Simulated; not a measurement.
# Ca2N, PBE: a self-consistent calculation at fixed positions

Program: an electronic-structure code (development build), plane waves with its own PAW datasets. The cell is strained, with displaced atoms. It was generated, and needn't be a real material.

## Input

Lengths are in Å, energies in eV and positions fractional. Keys for the starting density, mixing and convergence are left out.

```yaml
crystal:
  lattice:
    - [1.737815, 3.138611, 0.040707]
    - [-1.782496, 3.164408, 0.039752]
    - [-1.765936, 1.144391, 6.013482]
  atoms:
    - { symbol: Ca, position: [0.27258, 0.479903, 0.792143] }
    - { symbol: Ca, position: [0.740707, 0.54208, 0.194157] }
    - { symbol: "N", position: [0.990779, 0.024597, 0.984843] }
kpoints:
  mp_grid: { grid: [6, 6, 3], shift: [0.5, 0.5, 0.5] }
magnetization:
  spin_polarized: false
scf:
  occupations: { method: fermi_dirac }
  lower_state_search: "off"
hamiltonian:
  pseudopotentials: { kind: paw }
  xc: pbe
basis:
  ecutwfc: 420
```

## Result

- Free energy: -4019.8839 eV per cell, -1339.9613 eV per atom (its zero depends on the PAW datasets)
- Energy extrapolated to zero smearing: -4019.8646 eV per cell
- Valence electrons: 25
- k-points at the start of the run: 54
- Spin: not polarised

Electrons near each atom are the smooth valence density's integral over a sphere (radii in Å: Ca 1.40, N 1.02). The spheres may overlap, only waves up to 11 Å⁻¹ are summed, and the values aren't ionic charges.

| Atom | Electrons |
|---|---|
| Ca 1 | 8.67 |
| Ca 2 | 8.62 |
| N 3 | 4.79 |

Long-wave Fourier components of the smooth valence density, as the integral over the cell of the density times exp(-iG·r), in electrons:

| h k l | d, Å | Re | Im |
|---|---|---|---|
| 0 0 1 | 5.999 | 9.81 | 0.68 |
| 1 1 0 | 3.090 | 2.61 | -0.23 |
| 0 1 1 | 3.054 | 2.39 | -0.20 |
| 1 0 0 | 3.018 | 2.50 | 0.26 |
| 0 0 2 | 2.999 | -5.57 | -0.10 |
| 1 1 1 | 2.998 | -7.44 | 0.74 |
| 0 1 0 | 2.913 | -7.38 | 0.21 |
| 1 0 -1 | 2.881 | -7.25 | 0.78 |
| 0 1 2 | 2.563 | 12.0 | 0.26 |
| 1 1 -1 | 2.549 | 11.8 | -1.95 |
| 1 0 1 | 2.543 | 11.9 | 0.48 |
| 1 1 2 | 2.402 | -1.87 | 0.36 |
| 0 1 -1 | 2.332 | -1.74 | -0.16 |
| 1 0 -2 | 2.314 | -1.76 | 0.22 |

This state isn't known to be the ground state.
